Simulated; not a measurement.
# Na2Sb4In2K4, a composed functional: a self-consistent calculation at fixed positions

Program: an electronic-structure code (development build), plane waves with its own PAW datasets. The cell is a known structure type with other elements put in, at an estimated volume. It was generated, and needn't be a real material.

## Input

Lengths are in Å, energies in eV and positions fractional. Keys for the starting density, mixing and convergence are left out.

```yaml
crystal:
  lattice:
    - [0.0, 0.0, 6.902782]
    - [6.89057, 0.0, 0.0]
    - [3.445285, 7.779101, -3.451391]
  atoms:
    - { symbol: Na, position: [0.25, 0.0, 0.0] }
    - { symbol: Na, position: [0.75, 0.0, 0.0] }
    - { symbol: Sb, position: [0.60102, 0.61508, 0.20204] }
    - { symbol: Sb, position: [0.39898, 0.38492, 0.79796] }
    - { symbol: Sb, position: [0.89898, 0.81712, 0.79796] }
    - { symbol: Sb, position: [0.10102, 0.18288, 0.20204] }
    - { symbol: In, position: [0.75, 0.5, 0.0] }
    - { symbol: In, position: [0.25, 0.5, 0.0] }
    - { symbol: K, position: [0.8239, 0.41513, 0.6478] }
    - { symbol: K, position: [0.1761, 0.58487, 0.3522] }
    - { symbol: K, position: [0.6761, 0.06293, 0.3522] }
    - { symbol: K, position: [0.3239, 0.93707, 0.6478] }
kpoints:
  mp_grid: { grid: [3, 3, 3], shift: [0.0, 0.0, 0.0] }
magnetization:
  spin_polarized: false
scf:
  occupations: { method: fermi_dirac }
  lower_state_search: "off"
hamiltonian:
  pseudopotentials: { kind: paw }
  xc: { exchange: r2scan, correlation: pbesol }
basis:
  ecutwfc: 500
```

## Result

- Free energy: -46446.7327 eV per cell, -3870.5611 eV per atom (its zero depends on the PAW datasets)
- Energy extrapolated to zero smearing: -46446.7326 eV per cell
- Valence electrons: 140
- k-points at the start of the run: 8
- Spin: not polarised

Electrons near each atom are the smooth valence density's integral over a sphere (radii in Å: Na 1.40, Sb 1.40, In 1.40, K 1.40). The spheres may overlap, only waves up to 11 Å⁻¹ are summed, and the values aren't ionic charges.

| Atom | Electrons |
|---|---|
| Na 1 | 8.35 |
| Na 2 | 8.35 |
| Sb 3 | 13.29 |
| Sb 4 | 13.29 |
| Sb 5 | 13.29 |
| Sb 6 | 13.29 |
| In 7 | 11.55 |
| In 8 | 11.55 |
| K 9 | 7.85 |
| K 10 | 7.85 |
| K 11 | 7.85 |
| K 12 | 7.85 |

Long-wave Fourier components of the smooth valence density, as the integral over the cell of the density times exp(-iG·r), in electrons:

| h k l | d, Å | Re | Im |
|---|---|---|---|
| 0 0 1 | 7.779 | 37.7 | 0.00 |
| 0 1 0 | 6.300 | -14.1 | 0.00 |
| 0 1 1 | 6.300 | -14.1 | 0.00 |
| 0 1 2 | 4.144 | -2.36 | 0.00 |
| 0 1 -1 | 4.144 | -2.36 | 0.00 |
| 1 1 1 | 4.132 | -21.8 | 0.00 |
| 1 1 -1 | 4.132 | 21.8 | 0.00 |
| 1 -1 0 | 4.132 | 21.8 | 0.00 |
| 1 -1 -2 | 4.132 | -21.8 | 0.00 |
| 0 0 2 | 3.890 | -9.86 | 0.00 |
| 2 0 -1 | 3.451 | 31.9 | 0.00 |
| 0 2 1 | 3.445 | -27.6 | 0.00 |
| 2 0 0 | 3.155 | -31.1 | 0.00 |
| 2 0 -2 | 3.155 | -31.1 | 0.00 |

This state isn't known to be the ground state.
